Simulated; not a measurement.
# Li2CuO2, a composed functional: a self-consistent calculation at fixed positions

Program: an electronic-structure code (development build), plane waves with its own PAW datasets. The cell matches entry 1006073 of the Crystallography Open Database, at 1.049 times its volume per atom.

## Input

Lengths are in Å, energies in eV and positions fractional. Keys for the starting density, mixing and convergence are left out.

```yaml
crystal:
  lattice:
    - [-1.86013918, 1.45435012, 4.77165387]
    - [1.86013918, -1.45435012, 4.77165387]
    - [1.86013918, 1.45435012, -4.77165387]
  atoms:
    - { symbol: Li, position: [0.2869, 0.7869, 0.5] }
    - { symbol: Li, position: [0.7131, 0.2131, 0.5] }
    - { symbol: Cu, position: [0.0, 0.5, 0.5] }
    - { symbol: O, position: [0.3578, 0.3578, 0.0] }
    - { symbol: O, position: [0.6422, 0.6422, 0.0] }
kpoints:
  mp_grid: { grid: [6, 5, 8], shift: [0.5, 0.0, 0.0] }
magnetization:
  spin_polarized: false
scf:
  occupations: { method: gaussian, width: 0.1931 }
  lower_state_search: "off"
hamiltonian:
  pseudopotentials: { kind: paw }
  xc: { exchange: { rpbe: 0.81, b88: 0.19 }, correlation: lyp }
basis:
  ecutwfc: 420
```

## Result

- Free energy: -8184.1886 eV per cell, -1636.8377 eV per atom (its zero depends on the PAW datasets)
- Energy extrapolated to zero smearing: -8184.1568 eV per cell
- Valence electrons: 37
- k-points at the start of the run: 120
- Spin: not polarised

Electrons near each atom are the smooth valence density's integral over a sphere (radii in Å: Li 1.40, Cu 1.40, O 0.95). The spheres may overlap, only waves up to 11 Å⁻¹ are summed, and the values aren't ionic charges.

| Atom | Electrons |
|---|---|
| Li 1 | 3.65 |
| Li 2 | 3.65 |
| Cu 3 | 18.88 |
| O 4 | 5.69 |
| O 5 | 5.69 |

Long-wave Fourier components of the smooth valence density, as its integral over the cell times exp(-iG·r), in electrons:

| h k l | d, Å | Re | Im |
|---|---|---|---|
| 1 1 -1 | 4.772 | 10.2 | 0.00 |
| 1 0 -1 | 3.466 | -20.6 | 0.00 |
| 0 1 0 | 3.466 | -20.6 | 0.00 |
| 0 1 -1 | 2.782 | 7.74 | 0.00 |
| 1 0 0 | 2.782 | 7.74 | 0.00 |
| 2 1 -2 | 2.418 | -8.26 | 0.00 |
| 1 2 -1 | 2.418 | -8.26 | 0.00 |
| 2 2 -2 | 2.386 | 8.12 | 0.00 |
| 0 0 1 | 2.292 | -8.65 | 0.00 |
| 1 -1 0 | 2.292 | -8.65 | 0.00 |
| 1 2 -2 | 2.147 | 20.1 | 0.00 |
| 2 1 -1 | 2.147 | 20.1 | 0.00 |
| 1 1 -2 | 2.066 | -10.3 | 0.00 |
| 2 0 -1 | 2.066 | -10.3 | 0.00 |

This state isn't known to be the ground state.
